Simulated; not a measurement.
# Cr3S6Li3, PBE: a self-consistent calculation at fixed positions

Program: an electronic-structure code (development build), plane waves with its own PAW datasets. The cell is a slab in vacuum. It was generated, and needn't be a real material.

## Input

Lengths are in Å, energies in eV and positions fractional. Keys for the starting density, mixing and convergence are left out.

```yaml
crystal:
  lattice:
    - [6.108518, 0.0, 0.0]
    - [-0.080145, 3.485668, 0.0]
    - [0.0, 0.0, 18.227166]
  atoms:
    - { symbol: Cr, position: [0.002973, 0.115405, 0.0191] }
    - { symbol: Cr, position: [0.976862, 0.610608, 0.192129] }
    - { symbol: Cr, position: [0.938346, 0.211415, 0.342178] }
    - { symbol: S, position: [0.216095, 0.515099, 0.065165] }
    - { symbol: S, position: [0.19935, 0.094937, 0.25712] }
    - { symbol: S, position: [0.143862, 0.626457, 0.397721] }
    - { symbol: S, position: [0.729093, 0.166192, 0.133089] }
    - { symbol: S, position: [0.708412, 0.69438, 0.300068] }
    - { symbol: S, position: [0.715049, 0.156035, 0.458811] }
    - { symbol: Li, position: [0.498256, 0.074063, 0.027328] }
    - { symbol: Li, position: [0.443705, 0.700664, 0.193619] }
    - { symbol: Li, position: [0.385313, 0.155172, 0.351208] }
kpoints:
  mp_grid: { grid: [3, 5, 1], shift: [0.5, 0.0, 0.0] }
magnetization:
  spin_polarized: false
scf:
  occupations: { method: fermi_dirac }
  lower_state_search: "off"
hamiltonian:
  pseudopotentials: { kind: paw }
  xc: pbe
basis:
  ecutwfc: 420
```

## Result

- Free energy: -16161.2240 eV per cell, -1346.7687 eV per atom (its zero depends on the PAW datasets)
- Energy extrapolated to zero smearing: -16160.9419 eV per cell
- Valence electrons: 87
- k-points at the start of the run: 8
- Spin: not polarised

Electrons near each atom are the smooth valence density's integral over a sphere (radii in Å: Cr 1.40, S 1.32, Li 1.40). The spheres may overlap, only waves up to 11 Å⁻¹ are summed, and the values aren't ionic charges.

| Atom | Electrons |
|---|---|
| Cr 1 | 13.22 |
| Cr 2 | 13.11 |
| Cr 3 | 13.70 |
| S 4 | 5.48 |
| S 5 | 5.50 |
| S 6 | 5.32 |
| S 7 | 5.29 |
| S 8 | 5.35 |
| S 9 | 4.93 |
| Li 10 | 2.66 |
| Li 11 | 2.78 |
| Li 12 | 3.19 |

Long-wave Fourier components of the smooth valence density, as the integral over the cell of the density times exp(-iG·r), in electrons:

| h k l | d, Å | Re | Im |
|---|---|---|---|
| 0 0 1 | 18.227 | 9.96 | -54.9 |
| 0 0 2 | 9.114 | -3.02 | 2.18 |
| 1 0 0 | 6.107 | 32.3 | 4.82 |
| 0 0 3 | 6.076 | 15.7 | -9.48 |
| 1 0 1 | 5.790 | 11.6 | -25.4 |
| 1 0 -1 | 5.790 | 3.86 | 14.7 |
| 1 0 2 | 5.073 | -3.17 | -0.67 |
| 1 0 -2 | 5.073 | 0.35 | -3.61 |
| 0 0 4 | 4.557 | 3.60 | -5.28 |
| 1 0 3 | 4.307 | 10.6 | -5.55 |
| 1 0 -3 | 4.307 | 11.1 | -2.64 |
| 1 0 4 | 3.652 | 0.69 | -4.29 |
| 1 0 -4 | 3.652 | 4.17 | -2.03 |
| 0 0 5 | 3.645 | 14.5 | 0.93 |

This state isn't known to be the ground state. Spin polarisation was switched off, and a magnetic state may lie much lower.
